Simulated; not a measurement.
# Tl6Y2O2, r2SCAN: a self-consistent calculation at fixed positions

Program: an electronic-structure code (development build), plane waves with its own PAW datasets. The cell is a known structure type with other elements put in, then strained and with its atoms displaced. It was generated, and needn't be a real material.

## Input

Lengths are in Å, energies in eV and positions fractional. Keys for the starting density, mixing and convergence are left out.

```yaml
crystal:
  lattice:
    - [3.302454, 5.780543, -0.095445]
    - [-3.642364, 5.976791, -0.133462]
    - [0.033832, -0.11761, 6.302251]
  atoms:
    - { symbol: Tl, position: [0.146681, 0.167645, 0.158997] }
    - { symbol: Tl, position: [0.827976, 0.310513, 0.746436] }
    - { symbol: Tl, position: [0.686091, 0.125904, 0.232926] }
    - { symbol: Tl, position: [0.819141, 0.834656, 0.773824] }
    - { symbol: Tl, position: [0.141413, 0.667438, 0.209174] }
    - { symbol: Tl, position: [0.261094, 0.842336, 0.762903] }
    - { symbol: "Y", position: [0.650393, 0.651331, 0.255006] }
    - { symbol: "Y", position: [0.351597, 0.35977, 0.739688] }
    - { symbol: O, position: [0.977972, 0.014881, 0.992789] }
    - { symbol: O, position: [0.985802, 0.026773, 0.517821] }
kpoints:
  mp_grid: { grid: [3, 3, 3], shift: [0.0, 0.0, 0.0] }
magnetization:
  spin_polarized: false
scf:
  occupations: { method: tetrahedron }
  lower_state_search: "off"
hamiltonian:
  pseudopotentials: { kind: paw }
  xc: r2scan
basis:
  ecutwfc: 500
```

## Result

- Free energy: -77604.1028 eV per cell, -7760.4103 eV per atom (its zero depends on the PAW datasets)
- Valence electrons: 112
- k-points at the start of the run: 14
- Spin: not polarised

Electrons near each atom are the smooth valence density's integral over a sphere (radii in Å: Tl 1.40, Y 1.40, O 0.95). The spheres may overlap, only waves up to 11 Å⁻¹ are summed, and the values aren't ionic charges.

| Atom | Electrons |
|---|---|
| Tl 1 | 11.38 |
| Tl 2 | 11.39 |
| Tl 3 | 11.30 |
| Tl 4 | 11.30 |
| Tl 5 | 11.29 |
| Tl 6 | 11.42 |
| Y 7 | 8.64 |
| Y 8 | 8.71 |
| O 9 | 5.74 |
| O 10 | 5.58 |

Long-wave Fourier components of the smooth valence density, as its integral over the cell times exp(-iG·r), in electrons:

| h k l | d, Å | Re | Im |
|---|---|---|---|
| 0 0 1 | 6.299 | 11.4 | 2.88 |
| 0 1 0 | 6.126 | 15.7 | -0.45 |
| 1 1 0 | 5.868 | 19.6 | 4.26 |
| 1 0 0 | 5.828 | 19.0 | 2.80 |
| 0 1 -1 | 4.454 | 4.89 | -1.19 |
| 1 1 -1 | 4.377 | -2.37 | -6.23 |
| 0 1 1 | 4.332 | 2.27 | 0.24 |
| 1 0 -1 | 4.301 | 5.52 | -5.68 |
| 1 0 1 | 4.255 | 4.11 | -2.67 |
| 1 1 1 | 4.215 | 0.37 | 5.61 |
| 1 2 0 | 3.494 | 3.84 | -1.76 |
| 1 -1 0 | 3.468 | 6.74 | 3.12 |
| 2 1 0 | 3.328 | 6.79 | -4.73 |
| 0 0 2 | 3.149 | -40.1 | -9.65 |

This state isn't known to be the ground state.
